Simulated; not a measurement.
# Co2O2, PBE +U: a self-consistent calculation at fixed positions

Program: an electronic-structure code (development build), plane waves with its own PAW datasets. The cell is a known structure type with other elements put in, at an estimated volume. It was generated, and needn't be a real material.

## Input

Lengths are in Å, energies in eV and positions fractional. Keys for the starting density, mixing and convergence are left out.

```yaml
crystal:
  lattice:
    - [4.37177804, 2.18588902, 2.18588902]
    - [2.18588902, 4.37177804, 2.18588902]
    - [2.18588902, 2.18588902, 4.37177804]
  atoms:
    - { symbol: Co, position: [0.0, 0.0, 0.0], spin: 3.0 }
    - { symbol: Co, position: [0.5, 0.5, 0.5], spin: -3.0 }
    - { symbol: O, position: [0.25, 0.25, 0.25] }
    - { symbol: O, position: [0.75, 0.75, 0.75] }
kpoints:
  mp_grid: { grid: [7, 7, 7], shift: [0.0, 0.0, 0.0] }
magnetization:
  spin_polarized: true
scf:
  occupations: { method: fermi_dirac, width: 0.062 }
hamiltonian:
  pseudopotentials: { kind: paw }
  xc: pbe
  hubbard:
    projectors: all-electron-ortho-atomic
    sites: [{ species: Co, l: d, u_eff: 4.35 }]
basis:
  ecutwfc: 420
```

## Result

- Free energy: -11382.6552 eV per cell, -2845.6638 eV per atom (its zero depends on the PAW datasets)
- Energy extrapolated to zero smearing: -11382.6552 eV per cell
- Valence electrons: 46
- k-points at the start of the run: 44
- Spin: collinear
- Total spin moment of the cell: about 0.0 μB

Electrons near each atom are the smooth valence density's integral over a sphere (radii in Å: Co 1.39, O 0.95). The spheres may overlap, only waves up to 11 Å⁻¹ are summed, and the values aren't ionic charges. The spin moments are the program's own, from other spheres that don't overlap.

| Atom | Electrons | Spin moment, μB |
|---|---|---|
| Co 1 | 16.19 | 2.60 |
| Co 2 | 16.19 | -2.60 |
| O 3 | 5.73 | 0.00 |
| O 4 | 5.73 | 0.00 |

Long-wave Fourier components of the smooth valence density, as its integral over the cell times exp(-iG·r), in electrons:

| h k l | d, Å | Re | Im |
|---|---|---|---|
| 1 1 0 | 2.524 | 14.8 | 0.00 |
| 0 1 1 | 2.524 | 14.8 | 0.00 |
| 1 0 1 | 2.524 | 14.8 | 0.00 |
| 2 2 2 | 2.524 | 14.8 | 0.00 |
| 1 2 1 | 2.186 | 27.3 | 0.00 |
| 2 1 1 | 2.186 | 27.3 | 0.00 |
| 1 1 2 | 2.186 | 27.3 | 0.00 |
| 0 1 -1 | 1.546 | 18.5 | 0.00 |
| 1 0 -1 | 1.546 | 18.5 | 0.00 |
| 2 3 3 | 1.546 | 18.8 | 0.00 |
| 3 2 3 | 1.546 | 18.8 | 0.00 |
| 1 -1 0 | 1.546 | 18.5 | 0.00 |
| 3 3 2 | 1.546 | 18.8 | 0.00 |
| 0 0 2 | 1.318 | 9.20 | 0.00 |

This state isn't known to be the ground state.
